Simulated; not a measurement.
# CuZn, a composed functional: a self-consistent calculation at fixed positions

Program: an electronic-structure code (development build), plane waves with its own PAW datasets. The cell matches entry 9008814 of the Crystallography Open Database, at 1.030 times its volume per atom.

## Input

Lengths are in Å, energies in eV and positions fractional. Keys for the starting density, mixing and convergence are left out.

```yaml
crystal:
  lattice:
    - [2.973745, 0.0, 0.0]
    - [0.0, 2.973745, 0.0]
    - [0.0, 0.0, 2.973745]
  atoms:
    - { symbol: Cu, position: [0.0, 0.0, 0.0] }
    - { symbol: Zn, position: [0.5, 0.5, 0.5] }
kpoints:
  mp_grid: { grid: [4, 4, 4], shift: [0, 0, 0] }
magnetization:
  spin_polarized: false
scf:
  occupations: { method: fermi_dirac }
hamiltonian:
  pseudopotentials: { kind: paw }
  xc:
    exchange: pbe
    correlation: pbe
    exx: [{ coeff: 0.349, omega: 0.583 }, { coeff: 0.057 }]
basis:
  ecutwfc: 420
```

## Result

The hybrid ran on the mesh above. Its free energy and density were then corrected to a 6×6×6 mesh, by adding the change that a PBE run showed between the two meshes.

- Free energy: -9942.8851 eV per cell, -4971.4426 eV per atom (its zero depends on the PAW datasets)
- Valence electrons: 31
- k-points at the start of the run: 10
- Spin: not polarised

Electrons near each atom are the smooth valence density's integral over a sphere (radii in Å: Cu 1.40, Zn 1.40). The spheres may overlap, only waves up to 11 Å⁻¹ are summed, and the values aren't ionic charges.

| Atom | Electrons |
|---|---|
| Cu 1 | 18.81 |
| Zn 2 | 11.56 |

Long-wave Fourier components of the smooth valence density, as its integral over the cell times exp(-iG·r), in electrons:

| h k l | d, Å | Re | Im |
|---|---|---|---|
| 0 0 1 | 2.974 | 6.16 | 0.00 |
| 0 1 0 | 2.974 | 6.16 | 0.00 |
| 1 0 0 | 2.974 | 6.16 | 0.00 |
| 0 1 1 | 2.103 | 18.5 | 0.00 |
| 0 1 -1 | 2.103 | 18.5 | 0.00 |
| 1 0 1 | 2.103 | 18.5 | 0.00 |
| 1 0 -1 | 2.103 | 18.5 | 0.00 |
| 1 1 0 | 2.103 | 18.5 | 0.00 |
| 1 -1 0 | 2.103 | 18.5 | 0.00 |
| 1 1 1 | 1.717 | 4.39 | 0.00 |
| 1 1 -1 | 1.717 | 4.39 | 0.00 |
| 1 -1 1 | 1.717 | 4.39 | 0.00 |
| 1 -1 -1 | 1.717 | 4.39 | 0.00 |
| 0 0 2 | 1.487 | 13.4 | 0.00 |

This state isn't known to be the ground state.
